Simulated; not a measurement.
# S4Rb4Mn2, r2SCAN: a self-consistent calculation at fixed positions

Program: an electronic-structure code (development build), plane waves with its own PAW datasets. The cell is strained, with displaced atoms. It was generated, and needn't be a real material.

## Input

Lengths are in Å, energies in eV and positions fractional. Keys for the starting density, mixing and convergence are left out.

```yaml
crystal:
  lattice:
    - [0.07708, 0.018495, 6.222503]
    - [7.041831, 0.012112, 0.08717]
    - [3.493553, 6.64542, -3.048363]
  atoms:
    - { symbol: S, position: [0.903415, 0.284548, 0.803271] }
    - { symbol: S, position: [0.098393, 0.709255, 0.19961] }
    - { symbol: S, position: [0.586399, 0.094537, 0.192299] }
    - { symbol: S, position: [0.398725, 0.914415, 0.801492] }
    - { symbol: Rb, position: [0.144288, 0.195752, 0.292996] }
    - { symbol: Rb, position: [0.850872, 0.799966, 0.695909] }
    - { symbol: Rb, position: [0.349316, 0.504004, 0.692099] }
    - { symbol: Rb, position: [0.651743, 0.507246, 0.294264] }
    - { symbol: Mn, position: [0.251183, 1.5e-05, 0.001762] }
    - { symbol: Mn, position: [0.749101, 0.003882, 0.998293] }
kpoints:
  mp_grid: { grid: [3, 3, 3], shift: [0.5, 0.5, 0.0] }
magnetization:
  spin_polarized: false
scf:
  occupations: { method: fermi_dirac }
  lower_state_search: "off"
hamiltonian:
  pseudopotentials: { kind: paw }
  xc: r2scan
basis:
  ecutwfc: 500
```

## Result

- Free energy: -24549.4624 eV per cell, -2454.9462 eV per atom (its zero depends on the PAW datasets)
- Energy extrapolated to zero smearing: -24549.2407 eV per cell
- Valence electrons: 90
- k-points at the start of the run: 14
- Spin: not polarised

Electrons near each atom are the smooth valence density's integral over a sphere (radii in Å: S 1.32, Rb 1.40, Mn 1.40). The spheres may overlap, only waves up to 11 Å⁻¹ are summed, and the values aren't ionic charges.

| Atom | Electrons |
|---|---|
| S 1 | 5.33 |
| S 2 | 5.31 |
| S 3 | 5.33 |
| S 4 | 5.32 |
| Rb 5 | 7.47 |
| Rb 6 | 7.47 |
| Rb 7 | 7.47 |
| Rb 8 | 7.48 |
| Mn 9 | 14.34 |
| Mn 10 | 14.29 |

Long-wave Fourier components of the smooth valence density, as its integral over the cell times exp(-iG·r), in electrons:

| h k l | d, Å | Re | Im |
|---|---|---|---|
| 0 0 1 | 6.649 | 25.4 | -0.33 |
| 0 1 1 | 6.230 | 23.9 | -0.87 |
| 0 1 0 | 6.213 | 23.6 | -0.06 |
| 1 0 0 | 5.647 | 0.02 | -0.29 |
| 1 0 -1 | 5.622 | 0.02 | 0.04 |
| 1 1 0 | 4.720 | -0.02 | -0.50 |
| 1 -1 -1 | 4.606 | -0.02 | -0.06 |
| 1 1 1 | 3.861 | -4.15 | -0.22 |
| 1 1 -1 | 3.837 | 3.86 | -0.72 |
| 1 -1 0 | 3.790 | 2.98 | -0.19 |
| 1 -1 -2 | 3.782 | -3.41 | 1.14 |
| 0 1 2 | 3.756 | 32.8 | 0.28 |
| 0 1 -1 | 3.745 | 33.2 | -1.19 |
| 1 0 1 | 3.620 | -0.53 | 0.04 |

This state isn't known to be the ground state.
